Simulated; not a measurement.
# Pd4As4S4, r2SCAN +U: a self-consistent calculation at fixed positions

Program: an electronic-structure code (development build), plane waves with its own PAW datasets. The cell is a known structure type with other elements put in, at an estimated volume. It was generated, and needn't be a real material.

## Input

Lengths are in Å, energies in eV and positions fractional. Keys for the starting density, mixing and convergence are left out.

```yaml
crystal:
  lattice:
    - [6.001964, 0.0, 0.0]
    - [0.0, 6.001964, 0.0]
    - [0.0, 0.0, 6.001964]
  atoms:
    - { symbol: Pd, position: [0.9939, 0.9939, 0.9939] }
    - { symbol: Pd, position: [0.5061, 0.0061, 0.4939] }
    - { symbol: Pd, position: [0.4939, 0.5061, 0.0061] }
    - { symbol: Pd, position: [0.0061, 0.4939, 0.5061] }
    - { symbol: As, position: [0.61403, 0.61403, 0.61403] }
    - { symbol: As, position: [0.88597, 0.38597, 0.11403] }
    - { symbol: As, position: [0.11403, 0.88597, 0.38597] }
    - { symbol: As, position: [0.38597, 0.11403, 0.88597] }
    - { symbol: S, position: [0.3838, 0.3838, 0.3838] }
    - { symbol: S, position: [0.1162, 0.6162, 0.8838] }
    - { symbol: S, position: [0.8838, 0.1162, 0.6162] }
    - { symbol: S, position: [0.6162, 0.8838, 0.1162] }
kpoints:
  mp_grid: { grid: [3, 3, 3], shift: [0.5, 0.5, 0.5] }
magnetization:
  spin_polarized: false
scf:
  occupations: { method: fermi_dirac, width: 0.1088 }
  lower_state_search: "off"
hamiltonian:
  pseudopotentials: { kind: paw }
  xc: r2scan
  hubbard:
    projectors: all-electron-ortho-atomic
    sites: [{ species: Pd, l: d, u_eff: 1.37 }]
basis:
  ecutwfc: 500
```

## Result

- Free energy: -51027.0928 eV per cell, -4252.2577 eV per atom (its zero depends on the PAW datasets)
- Energy extrapolated to zero smearing: -51026.9568 eV per cell
- Valence electrons: 156
- k-points at the start of the run: 4
- Spin: not polarised

Electrons near each atom are the smooth valence density's integral over a sphere (radii in Å: Pd 1.40, As 1.40, S 1.32). The spheres may overlap, only waves up to 11 Å⁻¹ are summed, and the values aren't ionic charges.

| Atom | Electrons |
|---|---|
| Pd 1 | 17.47 |
| Pd 2 | 17.47 |
| Pd 3 | 17.47 |
| Pd 4 | 17.47 |
| As 5 | 13.99 |
| As 6 | 13.99 |
| As 7 | 13.99 |
| As 8 | 13.99 |
| S 9 | 5.36 |
| S 10 | 5.36 |
| S 11 | 5.36 |
| S 12 | 5.36 |

Eigenvalues of the Hubbard occupation matrices (for one spin):

- Pd 1 4d: 0.81 0.81 0.97 0.97 0.97
- Pd 2 4d: 0.81 0.81 0.97 0.97 0.97
- Pd 3 4d: 0.81 0.81 0.97 0.97 0.97
- Pd 4 4d: 0.81 0.81 0.97 0.97 0.97

Long-wave Fourier components of the smooth valence density, as its integral over the cell times exp(-iG·r), in electrons:

| h k l | d, Å | Re | Im |
|---|---|---|---|
| 0 1 1 | 4.244 | 0.00 | -13.7 |
| 0 1 -1 | 4.244 | 0.00 | -13.7 |
| 1 0 1 | 4.244 | 0.00 | -13.7 |
| 1 0 -1 | 4.244 | 0.00 | 13.7 |
| 1 1 0 | 4.244 | 0.00 | -13.7 |
| 1 -1 0 | 4.244 | 0.00 | -13.7 |
| 1 1 1 | 3.465 | 27.6 | -8.55 |
| 1 1 -1 | 3.465 | 27.6 | 8.55 |
| 1 -1 1 | 3.465 | 27.6 | 8.55 |
| 1 -1 -1 | 3.465 | 27.6 | -8.55 |
| 0 0 2 | 3.001 | 53.1 | 0.00 |
| 0 2 0 | 3.001 | 53.1 | 0.00 |
| 2 0 0 | 3.001 | 53.1 | 0.00 |
| 0 1 2 | 2.684 | 0.00 | 24.5 |

This state isn't known to be the ground state.
